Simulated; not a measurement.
# Ti6Hg2, PBE: a self-consistent calculation at fixed positions

Program: an electronic-structure code (development build), plane waves with its own PAW datasets. The cell matches entry 1523041 of the Crystallography Open Database, at 0.997 times its volume per atom.

## Input

Lengths are in Å, energies in eV and positions fractional. Keys for the starting density, mixing and convergence are left out.

```yaml
crystal:
  lattice:
    - [5.181232, 0.0, 0.0]
    - [0.0, 5.181232, 0.0]
    - [0.0, 0.0, 5.181232]
  atoms:
    - { symbol: Ti, position: [0.25, 0.0, 0.5] }
    - { symbol: Ti, position: [0.5, 0.75, 0.0] }
    - { symbol: Ti, position: [0.75, 0.0, 0.5] }
    - { symbol: Ti, position: [0.5, 0.25, 0.0] }
    - { symbol: Ti, position: [0.0, 0.5, 0.75] }
    - { symbol: Ti, position: [0.0, 0.5, 0.25] }
    - { symbol: Hg, position: [0.0, 0.0, 0.0] }
    - { symbol: Hg, position: [0.5, 0.5, 0.5] }
kpoints:
  mp_grid: { grid: [4, 4, 4], shift: [0.5, 0.5, 0.5] }
magnetization:
  spin_polarized: false
scf:
  occupations: { method: fermi_dirac, width: 0.0189 }
  lower_state_search: "off"
hamiltonian:
  pseudopotentials: { kind: paw }
  xc: pbe
basis:
  ecutwfc: 420
```

## Result

- Free energy: -42625.8408 eV per cell, -5328.2301 eV per atom (its zero depends on the PAW datasets)
- Energy extrapolated to zero smearing: -42625.8344 eV per cell
- Valence electrons: 112
- k-points at the start of the run: 4
- Spin: not polarised

Electrons near each atom are the smooth valence density's integral over a sphere (radii in Å: Ti 1.40, Hg 1.40). The spheres may overlap, only waves up to 11 Å⁻¹ are summed, and the values aren't ionic charges.

| Atom | Electrons |
|---|---|
| Ti 1 | 10.92 |
| Ti 2 | 10.92 |
| Ti 3 | 10.92 |
| Ti 4 | 10.92 |
| Ti 5 | 10.92 |
| Ti 6 | 10.92 |
| Hg 7 | 18.93 |
| Hg 8 | 18.93 |

Long-wave Fourier components of the smooth valence density, as its integral over the cell times exp(-iG·r), in electrons:

| h k l | d, Å | Re | Im |
|---|---|---|---|
| 0 1 1 | 3.664 | 11.9 | 0.00 |
| 0 1 -1 | 3.664 | 11.9 | 0.00 |
| 1 0 1 | 3.664 | 11.9 | 0.00 |
| 1 0 -1 | 3.664 | 11.9 | 0.00 |
| 1 1 0 | 3.664 | 11.9 | 0.00 |
| 1 -1 0 | 3.664 | 11.9 | 0.00 |
| 0 0 2 | 2.591 | 34.8 | 0.00 |
| 0 2 0 | 2.591 | 34.8 | 0.00 |
| 2 0 0 | 2.591 | 34.8 | 0.00 |
| 0 1 2 | 2.317 | 22.7 | 0.00 |
| 0 1 -2 | 2.317 | 22.7 | 0.00 |
| 0 2 1 | 2.317 | -22.7 | 0.00 |
| 0 2 -1 | 2.317 | -22.7 | 0.00 |
| 1 0 2 | 2.317 | -22.7 | 0.00 |

This state isn't known to be the ground state.
